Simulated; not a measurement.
# Si4Th2Mn4, PBE: a self-consistent calculation at fixed positions

Program: an electronic-structure code (development build), plane waves with its own PAW datasets. The cell is strained, with displaced atoms. It was generated, and needn't be a real material.

## Input

Lengths are in Å, energies in eV and positions fractional. Keys for the starting density, mixing and convergence are left out.

```yaml
crystal:
  lattice:
    - [-0.008973, 7.822068, -0.100611]
    - [3.99856, -0.004487, 0.013862]
    - [1.978929, 2.018987, -5.343245]
  atoms:
    - { symbol: Si, position: [0.184205, 0.384131, 0.242785] }
    - { symbol: Si, position: [0.683506, 0.386791, 0.238089] }
    - { symbol: Si, position: [0.306589, 0.610926, 0.752953] }
    - { symbol: Si, position: [0.820188, 0.588391, 0.752226] }
    - { symbol: Th, position: [0.003154, 0.022476, 0.997879] }
    - { symbol: Th, position: [0.498821, 0.984954, 0.00851] }
    - { symbol: Mn, position: [0.371609, 0.275263, 0.502402] }
    - { symbol: Mn, position: [0.869836, 0.276489, 0.492934] }
    - { symbol: Mn, position: [0.121346, 0.735701, 0.505528] }
    - { symbol: Mn, position: [0.616954, 0.741997, 0.492978] }
kpoints:
  mp_grid: { grid: [3, 5, 4], shift: [0.5, 0.5, 0.5] }
magnetization:
  spin_polarized: false
scf:
  occupations: { method: fermi_dirac }
  lower_state_search: "off"
hamiltonian:
  pseudopotentials: { kind: paw }
  xc: pbe
basis:
  ecutwfc: 420
```

## Result

- Free energy: -44610.3686 eV per cell, -4461.0369 eV per atom (its zero depends on the PAW datasets)
- Energy extrapolated to zero smearing: -44610.1199 eV per cell
- Valence electrons: 100
- k-points at the start of the run: 30
- Spin: not polarised

Electrons near each atom are the smooth valence density's integral over a sphere (radii in Å: Si 1.40, Th 1.40, Mn 1.40). The spheres may overlap, only waves up to 11 Å⁻¹ are summed, and the values aren't ionic charges.

| Atom | Electrons |
|---|---|
| Si 1 | 3.76 |
| Si 2 | 3.80 |
| Si 3 | 3.84 |
| Si 4 | 3.82 |
| Th 5 | 8.60 |
| Th 6 | 8.57 |
| Mn 7 | 14.84 |
| Mn 8 | 14.81 |
| Mn 9 | 14.86 |
| Mn 10 | 14.76 |

Long-wave Fourier components of the smooth valence density, as its integral over the cell times exp(-iG·r), in electrons:

| h k l | d, Å | Re | Im |
|---|---|---|---|
| 1 0 0 | 7.282 | -0.12 | -0.56 |
| 0 0 1 | 5.324 | -36.3 | -0.83 |
| 1 0 1 | 5.323 | 1.71 | 1.02 |
| 0 1 0 | 3.752 | -0.01 | -0.31 |
| 0 1 1 | 3.735 | 11.7 | -1.02 |
| 1 0 -1 | 3.701 | -0.90 | -0.68 |
| 2 0 1 | 3.701 | 5.47 | -0.63 |
| 2 0 0 | 3.641 | 6.55 | -0.20 |
| 1 -1 0 | 3.524 | -1.01 | 1.37 |
| 1 1 1 | 3.511 | -1.10 | -0.94 |
| 1 1 0 | 3.173 | -0.07 | -1.10 |
| 1 -1 -1 | 3.162 | -0.43 | 0.64 |
| 1 0 2 | 2.860 | -2.24 | -0.08 |
| 2 -1 0 | 2.799 | -29.5 | -4.43 |

This state isn't known to be the ground state.
